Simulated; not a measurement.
# Zn2Sn2Cu4Se8, PBE: a self-consistent calculation at fixed positions

Program: an electronic-structure code (development build), plane waves with its own PAW datasets. The cell is a slab in vacuum. It was generated, and needn't be a real material.

## Input

Lengths are in Å, energies in eV and positions fractional. Keys for the starting density, mixing and convergence are left out.

```yaml
crystal:
  lattice:
    - [5.54984, 0.0, 0.0]
    - [2.748822, 6.05577, 0.0]
    - [0.0, 0.0, 27.04545551]
  atoms:
    - { symbol: Zn, position: [0.945209, 0.076157, 0.3572606] }
    - { symbol: Zn, position: [0.77707, 0.49393, 0.54060217] }
    - { symbol: Sn, position: [0.342434, 0.273794, 0.44965394] }
    - { symbol: Sn, position: [0.175907, 0.675357, 0.62587505] }
    - { symbol: Cu, position: [0.05695, 0.885999, 0.49193115] }
    - { symbol: Cu, position: [0.873961, 0.276596, 0.66674877] }
    - { symbol: Cu, position: [0.633138, 0.658574, 0.39841748] }
    - { symbol: Cu, position: [0.479238, 0.080847, 0.58464517] }
    - { symbol: Se, position: [0.941014, 0.615208, 0.47161164] }
    - { symbol: Se, position: [0.776688, 0.013302, 0.65588591] }
    - { symbol: Se, position: [0.878663, 0.747272, 0.33325123] }
    - { symbol: Se, position: [0.652845, 0.149572, 0.51119378] }
    - { symbol: Se, position: [0.541633, 0.3936, 0.38028201] }
    - { symbol: Se, position: [0.355867, 0.815661, 0.55880451] }
    - { symbol: Se, position: [0.3056, 0.952981, 0.42726571] }
    - { symbol: Se, position: [0.083834, 0.406995, 0.60735749] }
kpoints:
  mp_grid: { grid: [4, 3, 1], shift: [0.5, 0.0, 0.0] }
magnetization:
  spin_polarized: false
scf:
  occupations: { method: fermi_dirac }
hamiltonian:
  pseudopotentials: { kind: paw }
  xc: pbe
basis:
  ecutwfc: 420
efield:
  axis: 3
  dipole_correction: true
```

## Result

- Free energy: -88937.3358 eV per cell, -5558.5835 eV per atom (its zero depends on the PAW datasets)
- Energy extrapolated to zero smearing: -88937.2125 eV per cell
- Valence electrons: 256
- k-points at the start of the run: 6
- Spin: not polarised

Electrons near each atom are the smooth valence density's integral over a sphere (radii in Å: Zn 1.40, Sn 1.40, Cu 1.40, Se 1.40). The spheres may overlap, only waves up to 11 Å⁻¹ are summed, and the values aren't ionic charges.

| Atom | Electrons |
|---|---|
| Zn 1 | 11.10 |
| Zn 2 | 11.34 |
| Sn 3 | 12.70 |
| Sn 4 | 12.72 |
| Cu 5 | 18.97 |
| Cu 6 | 18.71 |
| Cu 7 | 19.08 |
| Cu 8 | 18.79 |
| Se 9 | 15.29 |
| Se 10 | 15.34 |
| Se 11 | 14.89 |
| Se 12 | 15.39 |
| Se 13 | 15.37 |
| Se 14 | 15.31 |
| Se 15 | 15.42 |
| Se 16 | 15.58 |

Long-wave Fourier components of the smooth valence density, as its integral over the cell times exp(-iG·r), in electrons:

| h k l | d, Å | Re | Im |
|---|---|---|---|
| 0 0 1 | 27.046 | -203 | 8.48 |
| 0 0 2 | 13.523 | 84.0 | -8.04 |
| 0 0 3 | 9.015 | 19.3 | -1.14 |
| 0 0 4 | 6.761 | -51.2 | 9.99 |
| 0 1 0 | 6.056 | 16.0 | 5.77 |
| 0 1 1 | 5.909 | 12.4 | 0.01 |
| 0 1 -1 | 5.909 | -39.1 | -15.8 |
| 0 1 2 | 5.527 | -18.7 | 0.99 |
| 0 1 -2 | 5.527 | 36.1 | 22.8 |
| 0 0 5 | 5.409 | 21.0 | -9.84 |
| 1 0 0 | 5.054 | 12.4 | 23.4 |
| 1 1 0 | 5.037 | 2.86 | 6.69 |
| 0 1 3 | 5.027 | -2.12 | -4.83 |
| 0 1 -3 | 5.027 | -14.0 | -21.2 |

This state isn't known to be the ground state.
